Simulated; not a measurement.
# SO4Zn, PBE: a self-consistent calculation at fixed positions

Program: an electronic-structure code (development build), plane waves with its own PAW datasets. The cell matches entry 1539120 of the Crystallography Open Database, at 0.991 times its volume per atom.

## Input

Lengths are in Å, energies in eV and positions fractional. Keys for the starting density, mixing and convergence are left out.

```yaml
crystal:
  lattice:
    - [0.0, 3.577151, 3.577151]
    - [3.577151, 0.0, 3.577151]
    - [3.577151, 3.577151, 0.0]
  atoms:
    - { symbol: S, position: [0.0, 0.0, 0.0] }
    - { symbol: O, position: [0.88, 0.88, 0.88] }
    - { symbol: O, position: [0.88, 0.88, 0.36] }
    - { symbol: O, position: [0.36, 0.88, 0.88] }
    - { symbol: O, position: [0.88, 0.36, 0.88] }
    - { symbol: Zn, position: [0.75, 0.75, 0.75] }
kpoints:
  mp_grid: { grid: [4, 4, 4], shift: [0.0, 0.0, 0.0] }
magnetization:
  spin_polarized: false
scf:
  occupations: { method: fermi_dirac }
  lower_state_search: "off"
hamiltonian:
  pseudopotentials: { kind: paw }
  xc: pbe
basis:
  ecutwfc: 420
```

## Result

- Free energy: -6484.2518 eV per cell, -1080.7086 eV per atom (its zero depends on the PAW datasets)
- Energy extrapolated to zero smearing: -6484.2518 eV per cell
- Valence electrons: 42
- k-points at the start of the run: 8
- Spin: not polarised

Electrons near each atom are the smooth valence density's integral over a sphere (radii in Å: S 1.32, O 0.95, Zn 1.40). The spheres may overlap, only waves up to 11 Å⁻¹ are summed, and the values aren't ionic charges.

| Atom | Electrons |
|---|---|
| S 1 | 9.99 |
| O 2 | 6.14 |
| O 3 | 6.14 |
| O 4 | 6.14 |
| O 5 | 6.14 |
| Zn 6 | 15.57 |

Long-wave Fourier components of the smooth valence density, as its integral over the cell times exp(-iG·r), in electrons:

| h k l | d, Å | Re | Im |
|---|---|---|---|
| 0 1 0 | 4.130 | 11.5 | 16.2 |
| 1 0 0 | 4.130 | 11.5 | 16.2 |
| 1 1 1 | 4.130 | 11.5 | -16.2 |
| 0 0 1 | 4.130 | 11.5 | 16.2 |
| 0 1 1 | 3.577 | -4.93 | 0.00 |
| 1 0 1 | 3.577 | -4.93 | 0.00 |
| 1 1 0 | 3.577 | -4.93 | 0.00 |
| 1 1 2 | 2.529 | 9.16 | 0.00 |
| 1 2 1 | 2.529 | 9.16 | 0.00 |
| 1 -1 0 | 2.529 | 9.16 | 0.00 |
| 2 1 1 | 2.529 | 9.16 | 0.00 |
| 0 1 -1 | 2.529 | 9.16 | 0.00 |
| 1 0 -1 | 2.529 | 9.16 | 0.00 |
| 0 1 2 | 2.157 | -3.58 | -1.92 |

This state isn't known to be the ground state.
